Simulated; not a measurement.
# SiAg2S4Ba, r2SCAN: a self-consistent calculation at fixed positions

Program: an electronic-structure code (development build), plane waves with its own PAW datasets. The cell is a known structure type with other elements put in, then strained and with its atoms displaced. It was generated, and needn't be a real material.

## Input

Lengths are in Å, energies in eV and positions fractional. Keys for the starting density, mixing and convergence are left out.

```yaml
crystal:
  lattice:
    - [-3.498502, 3.546301, 4.191247]
    - [3.373721, -3.505574, 4.050286]
    - [3.480502, 3.487575, -4.15656]
  atoms:
    - { symbol: Si, position: [0.487944, 0.475079, 0.96753] }
    - { symbol: Ag, position: [0.734005, 0.261658, 0.487856] }
    - { symbol: Ag, position: [0.286904, 0.778024, 0.523241] }
    - { symbol: S, position: [0.572593, 0.575122, 0.377132] }
    - { symbol: S, position: [0.442933, 0.827024, 0.9509] }
    - { symbol: S, position: [0.178363, 0.192477, 0.655817] }
    - { symbol: S, position: [0.811598, 0.492407, 0.035094] }
    - { symbol: Ba, position: [0.991868, 0.962647, 0.984045] }
kpoints:
  mp_grid: { grid: [4, 4, 4], shift: [0.0, 0.0, 0.0] }
magnetization:
  spin_polarized: false
scf:
  occupations: { method: fermi_dirac }
  lower_state_search: "off"
hamiltonian:
  pseudopotentials: { kind: paw }
  xc: r2scan
basis:
  ecutwfc: 500
```

## Result

- Free energy: -25441.4582 eV per cell, -3180.1823 eV per atom (its zero depends on the PAW datasets)
- Energy extrapolated to zero smearing: -25441.4581 eV per cell
- Valence electrons: 76
- k-points at the start of the run: 36
- Spin: not polarised

Electrons near each atom are the smooth valence density's integral over a sphere (radii in Å: Si 1.40, Ag 1.40, S 1.32, Ba 1.40). The spheres may overlap, only waves up to 11 Å⁻¹ are summed, and the values aren't ionic charges.

| Atom | Electrons |
|---|---|
| Si 1 | 4.43 |
| Ag 2 | 17.86 |
| Ag 3 | 18.02 |
| S 4 | 5.40 |
| S 5 | 5.41 |
| S 6 | 5.60 |
| S 7 | 5.57 |
| Ba 8 | 7.30 |

Long-wave Fourier components of the smooth valence density, as its integral over the cell times exp(-iG·r), in electrons:

| h k l | d, Å | Re | Im |
|---|---|---|---|
| 1 0 0 | 5.375 | -6.23 | 1.09 |
| 1 0 -1 | 5.349 | -1.11 | 0.56 |
| 0 1 -1 | 5.324 | 1.79 | -0.49 |
| 0 1 0 | 5.190 | 0.56 | 2.64 |
| 1 -1 0 | 4.920 | -19.7 | -3.85 |
| 0 0 1 | 4.896 | -20.5 | 3.23 |
| 1 1 -1 | 4.119 | -25.0 | 5.90 |
| 1 -1 1 | 3.517 | 23.4 | -0.62 |
| 1 -1 -1 | 3.426 | 26.5 | 0.00 |
| 2 0 -1 | 3.204 | 30.2 | 5.91 |
| 1 1 -2 | 3.176 | 29.7 | -11.0 |
| 1 1 0 | 3.129 | 27.9 | -13.3 |
| 0 2 -1 | 3.115 | 31.8 | 5.08 |
| 2 -1 0 | 2.952 | 12.6 | -4.53 |

This state isn't known to be the ground state.
